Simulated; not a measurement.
# CdV3Zn, r2SCAN: a self-consistent calculation at fixed positions

Program: an electronic-structure code (development build), plane waves with its own PAW datasets. The cell is a crystal's, with a point defect. It was generated, and needn't be a real material.

## Input

Lengths are in Å, energies in eV and positions fractional. Keys for the starting density, mixing and convergence are left out.

```yaml
crystal:
  lattice:
    - [5.261057, 0.000551, -0.002421]
    - [0.000551, 5.250968, 0.018347]
    - [-0.002421, 0.018347, 5.261822]
  atoms:
    - { symbol: Cd, position: [0.004517, 0.990766, 0.007811] }
    - { symbol: V, position: [0.499237, 0.991992, 0.496279] }
    - { symbol: V, position: [0.011119, 0.527293, 0.489304] }
    - { symbol: V, position: [0.516663, 0.507324, 0.997976] }
    - { symbol: Zn, position: [0.096993, 0.415759, 0.940935] }
kpoints:
  mp_grid: { grid: [4, 4, 4], shift: [0.0, 0.5, 0.5] }
magnetization:
  spin_polarized: false
scf:
  occupations: { method: fermi_dirac, width: 0.0179 }
  lower_state_search: "off"
hamiltonian:
  pseudopotentials: { kind: paw }
  xc: r2scan
basis:
  ecutwfc: 500
```

## Result

- Free energy: -20332.8886 eV per cell, -4066.5777 eV per atom (its zero depends on the PAW datasets)
- Energy extrapolated to zero smearing: -20332.8815 eV per cell
- Valence electrons: 71
- k-points at the start of the run: 32
- Spin: not polarised

Electrons near each atom are the smooth valence density's integral over a sphere (radii in Å: Cd 1.40, V 1.40, Zn 1.40). The spheres may overlap, only waves up to 11 Å⁻¹ are summed, and the values aren't ionic charges.

| Atom | Electrons |
|---|---|
| Cd 1 | 18.65 |
| V 2 | 11.33 |
| V 3 | 11.47 |
| V 4 | 11.56 |
| Zn 5 | 11.60 |

Long-wave Fourier components of the smooth valence density, as its integral over the cell times exp(-iG·r), in electrons:

| h k l | d, Å | Re | Im |
|---|---|---|---|
| 0 0 1 | 5.262 | 16.2 | 2.14 |
| 1 0 0 | 5.261 | 15.0 | -6.23 |
| 0 1 0 | 5.251 | -2.66 | -1.36 |
| 0 1 1 | 3.730 | 0.04 | -8.72 |
| 1 0 -1 | 3.722 | 11.2 | -5.35 |
| 1 0 1 | 3.719 | 14.9 | -2.25 |
| 1 1 0 | 3.717 | -3.30 | 1.55 |
| 1 -1 0 | 3.716 | 1.97 | 6.24 |
| 0 1 -1 | 3.704 | -3.74 | -1.79 |
| 1 -1 -1 | 3.043 | 37.8 | 7.17 |
| 1 1 1 | 3.042 | 29.9 | -4.59 |
| 1 1 -1 | 3.030 | 30.0 | 1.24 |
| 1 -1 1 | 3.027 | 31.9 | 4.89 |
| 0 0 2 | 2.631 | 40.0 | 5.58 |

This state isn't known to be the ground state.
